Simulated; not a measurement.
# Zn2AuCu, PBE +U: a self-consistent calculation at fixed positions

Program: an electronic-structure code (development build), plane waves with its own PAW datasets. The cell is a slab in vacuum. It was generated, and needn't be a real material.

## Input

Lengths are in Å, energies in eV and positions fractional. Keys for the starting density, mixing and convergence are left out.

```yaml
crystal:
  lattice:
    - [4.328162, 0.0, 0.0]
    - [2.076966, -3.64581, 0.0]
    - [0.0, 0.0, 19.37359155]
  atoms:
    - { symbol: Zn, position: [0.39172, 0.383324, 0.47520367] }
    - { symbol: Zn, position: [0.060308, 0.033309, 0.56125843] }
    - { symbol: Au, position: [0.053092, 0.065872, 0.43874157] }
    - { symbol: Cu, position: [0.742429, 0.689494, 0.51991308] }
kpoints:
  mp_grid: { grid: [5, 5, 1], shift: [0.0, 0.5, 0.0] }
magnetization:
  spin_polarized: false
scf:
  occupations: { method: fermi_dirac, width: 0.012 }
  lower_state_search: "off"
hamiltonian:
  pseudopotentials: { kind: paw }
  xc: pbe
  hubbard:
    projectors: all-electron-ortho-atomic
    sites: [{ species: Cu, l: d, u_eff: 3.18 }]
efield:
  axis: 3
  dipole_correction: true
  amplitude: 0.232
basis:
  ecutwfc: 420
```

## Result

- Free energy: -26410.7020 eV per cell, -6602.6755 eV per atom (its zero depends on the PAW datasets)
- Energy extrapolated to zero smearing: -26410.7011 eV per cell
- Valence electrons: 62
- k-points at the start of the run: 13
- Spin: not polarised

Electrons near each atom are the smooth valence density's integral over a sphere (radii in Å: Zn 1.40, Au 1.40, Cu 1.40). The spheres may overlap, only waves up to 11 Å⁻¹ are summed, and the values aren't ionic charges.

| Atom | Electrons |
|---|---|
| Zn 1 | 11.37 |
| Zn 2 | 11.26 |
| Au 3 | 17.94 |
| Cu 4 | 18.51 |

Eigenvalues of the Hubbard occupation matrices (for one spin):

- Cu 4 3d: 0.98 0.99 0.99 0.99 1.00

Long-wave Fourier components of the smooth valence density, as its integral over the cell times exp(-iG·r), in electrons:

| h k l | d, Å | Re | Im |
|---|---|---|---|
| 0 0 1 | 19.374 | -58.8 | -2.11 |
| 0 0 2 | 9.687 | 50.0 | 3.56 |
| 0 0 3 | 6.458 | -37.5 | -3.93 |
| 0 0 4 | 4.843 | 24.0 | 3.17 |
| 0 0 5 | 3.875 | -11.7 | -1.54 |
| 1 0 0 | 3.761 | 13.7 | 2.04 |
| 1 0 1 | 3.692 | -15.3 | -3.16 |
| 1 0 -1 | 3.692 | -8.81 | -2.00 |
| 1 1 0 | 3.683 | 4.77 | -11.8 |
| 0 1 0 | 3.646 | 8.70 | 1.08 |
| 1 1 1 | 3.618 | -2.82 | 7.88 |
| 1 1 -1 | 3.618 | -4.19 | 13.6 |
| 0 1 1 | 3.583 | -11.2 | -2.52 |
| 0 1 -1 | 3.583 | -3.11 | -0.68 |

This state isn't known to be the ground state.
